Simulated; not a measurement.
# Ca7N2Tl3, PBE: a self-consistent calculation at fixed positions

Program: an electronic-structure code (development build), plane waves with its own PAW datasets. The cell is a slab in vacuum. It was generated, and needn't be a real material.

## Input

Lengths are in Å, energies in eV and positions fractional. Keys for the starting density, mixing and convergence are left out.

```yaml
crystal:
  lattice:
    - [4.919619, 0.0, 0.0]
    - [2.408152, 12.18736, 0.0]
    - [0.0, 0.0, 18.70784046]
  atoms:
    - { symbol: Ca, position: [0.967476, 0.002472, 0.56621006] }
    - { symbol: "N", position: [0.080558, 0.794831, 0.56647446] }
    - { symbol: "N", position: [0.871211, 0.196558, 0.57889717] }
    - { symbol: Ca, position: [0.446022, 0.196956, 0.55750157] }
    - { symbol: Ca, position: [0.592958, 0.813923, 0.56755979] }
    - { symbol: Ca, position: [0.222779, 0.598608, 0.57319007] }
    - { symbol: Ca, position: [0.810351, 0.3978, 0.55972045] }
    - { symbol: Tl, position: [0.263882, 0.421442, 0.42110283] }
    - { symbol: Tl, position: [0.676365, 0.579892, 0.44197855] }
    - { symbol: Tl, position: [0.506031, 0.004561, 0.44182134] }
    - { symbol: Ca, position: [0.090918, 0.807457, 0.43774981] }
    - { symbol: Ca, position: [0.891675, 0.207609, 0.43951938] }
kpoints:
  mp_grid: { grid: [4, 2, 1], shift: [0.5, 0.0, 0.0] }
magnetization:
  spin_polarized: false
scf:
  occupations: { method: fermi_dirac }
hamiltonian:
  pseudopotentials: { kind: paw }
  xc: pbe
basis:
  ecutwfc: 420
efield:
  axis: 3
  dipole_correction: true
```

## Result

- Free energy: -47819.7017 eV per cell, -3984.9751 eV per atom (its zero depends on the PAW datasets)
- Energy extrapolated to zero smearing: -47819.5468 eV per cell
- Valence electrons: 119
- k-points at the start of the run: 4
- Spin: not polarised

Electrons near each atom are the smooth valence density's integral over a sphere (radii in Å: Ca 1.40, N 1.02, Tl 1.40). The spheres may overlap, only waves up to 11 Å⁻¹ are summed, and the values aren't ionic charges.

| Atom | Electrons |
|---|---|
| Ca 1 | 8.53 |
| N 2 | 4.66 |
| N 3 | 4.67 |
| Ca 4 | 8.67 |
| Ca 5 | 8.50 |
| Ca 6 | 8.44 |
| Ca 7 | 8.47 |
| Tl 8 | 11.26 |
| Tl 9 | 11.29 |
| Tl 10 | 11.33 |
| Ca 11 | 8.41 |
| Ca 12 | 8.40 |

Long-wave Fourier components of the smooth valence density, as its integral over the cell times exp(-iG·r), in electrons:

| h k l | d, Å | Re | Im |
|---|---|---|---|
| 0 0 1 | 18.708 | -107 | 1.18 |
| 0 1 0 | 12.187 | 0.47 | -1.07 |
| 0 1 1 | 10.212 | -2.14 | 4.93 |
| 0 1 -1 | 10.212 | 0.24 | -3.14 |
| 0 0 2 | 9.354 | 75.5 | -2.08 |
| 0 1 2 | 7.420 | 3.75 | -7.16 |
| 0 1 -2 | 7.420 | 0.35 | 6.22 |
| 0 0 3 | 6.236 | -34.4 | 2.51 |
| 0 2 0 | 6.094 | 2.84 | 0.75 |
| 0 2 1 | 5.794 | -0.66 | -7.24 |
| 0 2 -1 | 5.794 | -4.23 | 6.40 |
| 0 1 3 | 5.551 | -4.26 | 7.19 |
| 0 1 -3 | 5.551 | -1.80 | -7.10 |
| 0 2 2 | 5.106 | -0.99 | 11.3 |

This state isn't known to be the ground state.
